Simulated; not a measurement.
# Cs2Ni2Br6, PBE with spin-orbit coupling: a self-consistent calculation at fixed positions

Program: an electronic-structure code (development build), plane waves with its own PAW datasets. The cell matches entry 1562944 of the Crystallography Open Database, at 0.998 times its volume per atom.

## Input

Lengths are in Å, energies in eV and positions fractional. Keys for the starting density, mixing and convergence are left out.

```yaml
crystal:
  lattice:
    - [7.425138, 0.0, 0.0]
    - [-3.712569, 6.43036, 0.0]
    - [0.0, 0.0, 6.19724]
  atoms:
    - { symbol: Cs, position: [0.3333, 0.6667, 0.75] }
    - { symbol: Cs, position: [0.6666, 0.3333, 0.25] }
    - { symbol: Ni, position: [0.0, 0.0, 0.0] }
    - { symbol: Ni, position: [0.0, 0.0, 0.5] }
    - { symbol: Br, position: [0.15752, 0.31504, 0.25] }
    - { symbol: Br, position: [0.84248, 0.15752, 0.75] }
    - { symbol: Br, position: [0.68496, 0.84248, 0.25] }
    - { symbol: Br, position: [0.84248, 0.68496, 0.75] }
    - { symbol: Br, position: [0.15752, 0.84248, 0.25] }
    - { symbol: Br, position: [0.31504, 0.15752, 0.75] }
kpoints:
  mp_grid: { grid: [3, 3, 3], shift: [0.0, 0.0, 0.5] }
magnetization:
  noncollinear: true
  spin_orbit: true
scf:
  occupations: { method: fermi_dirac, width: 0.0769 }
hamiltonian:
  pseudopotentials: { kind: paw_fr }
  xc: pbe
basis:
  ecutwfc: 420
```

## Result

- Free energy: -39740.0572 eV per cell, -3974.0057 eV per atom (its zero depends on the PAW datasets)
- Energy extrapolated to zero smearing: -39739.9204 eV per cell
- Valence electrons: 96
- k-points at the start of the run: 8
- Spin: spinor wavefunctions, with every site's spin moment under 0.01 μB

Electrons near each atom are the smooth valence density's integral over a sphere (radii in Å: Cs 1.40, Ni 1.38, Br 1.40). The spheres may overlap, only waves up to 11 Å⁻¹ are summed, and the values aren't ionic charges.

| Atom | Electrons |
|---|---|
| Cs 1 | 6.68 |
| Cs 2 | 6.68 |
| Ni 3 | 17.33 |
| Ni 4 | 17.33 |
| Br 5 | 6.09 |
| Br 6 | 6.09 |
| Br 7 | 6.09 |
| Br 8 | 6.09 |
| Br 9 | 6.09 |
| Br 10 | 6.09 |

Long-wave Fourier components of the smooth valence density, as its integral over the cell times exp(-iG·r), in electrons:

| h k l | d, Å | Re | Im |
|---|---|---|---|
| 0 1 0 | 6.430 | 34.7 | 0.00 |
| 1 0 0 | 6.430 | 34.7 | 0.00 |
| 1 -1 0 | 6.430 | 34.7 | 0.00 |
| 0 1 1 | 4.462 | -1.98 | 0.00 |
| 0 1 -1 | 4.462 | 1.98 | 0.00 |
| 1 0 1 | 4.462 | 1.98 | 0.00 |
| 1 0 -1 | 4.462 | -1.98 | 0.00 |
| 1 -1 1 | 4.462 | -1.98 | 0.00 |
| 1 -1 -1 | 4.462 | 1.98 | 0.00 |
| 1 1 0 | 3.713 | 30.1 | 0.00 |
| 1 -2 0 | 3.713 | 30.1 | 0.00 |
| 2 -1 0 | 3.713 | 30.1 | 0.01 |
| 0 2 0 | 3.215 | 14.9 | 0.00 |
| 2 0 0 | 3.215 | 15.0 | 0.00 |

A later search on this cell and these settings reached a state 100 meV per atom lower, so the state above isn't the ground state.
